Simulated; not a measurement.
# Mg3N3BSr2F2Zn2P2, a composed functional: a self-consistent calculation at fixed positions

Program: an electronic-structure code (development build), plane waves with its own PAW datasets. The cell is a stack of two films. It was generated, and needn't be a real material.

## Input

Lengths are in Å, energies in eV and positions fractional. Keys for the starting density, mixing and convergence are left out.

```yaml
crystal:
  lattice:
    - [8.414283, -0.074751, 0.030088]
    - [0.032049, -3.646739, 0.007607]
    - [0.029511, -0.017402, 8.194711]
  atoms:
    - { symbol: Mg, position: [0.225329, 0.528129, 0.096116] }
    - { symbol: Mg, position: [0.489133, 0.047375, 0.237746] }
    - { symbol: Mg, position: [0.9679, 0.011665, 0.242973] }
    - { symbol: "N", position: [0.241918, 0.060665, 0.233846] }
    - { symbol: "N", position: [0.535354, 0.560814, 0.091095] }
    - { symbol: "N", position: [0.909844, 0.55633, 0.090491] }
    - { symbol: B, position: [0.730178, 0.567053, 0.075921] }
    - { symbol: Sr, position: [0.295701, 0.766756, 0.489263] }
    - { symbol: Sr, position: [0.618245, 0.262976, 0.782081] }
    - { symbol: F, position: [0.434434, 0.292722, 0.47847] }
    - { symbol: F, position: [0.444351, 0.784213, 0.770135] }
    - { symbol: Zn, position: [0.961141, 0.309188, 0.478583] }
    - { symbol: Zn, position: [0.950951, 0.804405, 0.79989] }
    - { symbol: P, position: [0.111317, 0.299241, 0.783381] }
    - { symbol: P, position: [0.800273, 0.782443, 0.49472] }
kpoints:
  mp_grid: { grid: [2, 5, 3], shift: [0.0, 0.5, 0.0] }
magnetization:
  spin_polarized: false
scf:
  occupations: { method: fermi_dirac }
  lower_state_search: "off"
hamiltonian:
  pseudopotentials: { kind: paw }
  xc: { exchange: r2scan, correlation: pbesol }
basis:
  ecutwfc: 500
```

## Result

- Free energy: -24039.5835 eV per cell, -1602.6389 eV per atom (its zero depends on the PAW datasets)
- Energy extrapolated to zero smearing: -24039.5621 eV per cell
- Valence electrons: 116
- k-points at the start of the run: 16
- Spin: not polarised

Electrons near each atom are the smooth valence density's integral over a sphere (radii in Å: Mg 1.40, N 1.02, B 1.15, Sr 1.40, F 0.96, Zn 1.40, P 1.39). The spheres may overlap, only waves up to 11 Å⁻¹ are summed, and the values aren't ionic charges.

| Atom | Electrons |
|---|---|
| Mg 1 | 9.00 |
| Mg 2 | 9.15 |
| Mg 3 | 9.19 |
| N 4 | 4.86 |
| N 5 | 4.79 |
| N 6 | 4.86 |
| B 7 | 3.05 |
| Sr 8 | 8.31 |
| Sr 9 | 8.05 |
| F 10 | 6.84 |
| F 11 | 6.76 |
| Zn 12 | 11.58 |
| Zn 13 | 11.42 |
| P 14 | 4.56 |
| P 15 | 4.64 |

Long-wave Fourier components of the smooth valence density, as its integral over the cell times exp(-iG·r), in electrons:

| h k l | d, Å | Re | Im |
|---|---|---|---|
| 1 0 0 | 8.413 | 5.60 | -6.76 |
| 0 0 1 | 8.194 | -4.35 | -7.88 |
| 1 0 1 | 5.891 | -10.8 | 2.39 |
| 1 0 -1 | 5.849 | 7.85 | 2.25 |
| 2 0 0 | 4.207 | 26.1 | 17.8 |
| 0 0 2 | 4.097 | -10.6 | -3.14 |
| 2 0 1 | 3.753 | -0.46 | -10.4 |
| 2 0 -1 | 3.732 | -8.13 | -16.7 |
| 1 0 2 | 3.694 | -2.28 | 1.01 |
| 1 0 -2 | 3.673 | 7.97 | -6.58 |
| 0 1 0 | 3.646 | 1.70 | 0.78 |
| 1 1 0 | 3.367 | 1.96 | 3.27 |
| 0 1 1 | 3.337 | -16.8 | 5.75 |
| 0 1 -1 | 3.326 | 2.33 | 17.6 |

This state isn't known to be the ground state.
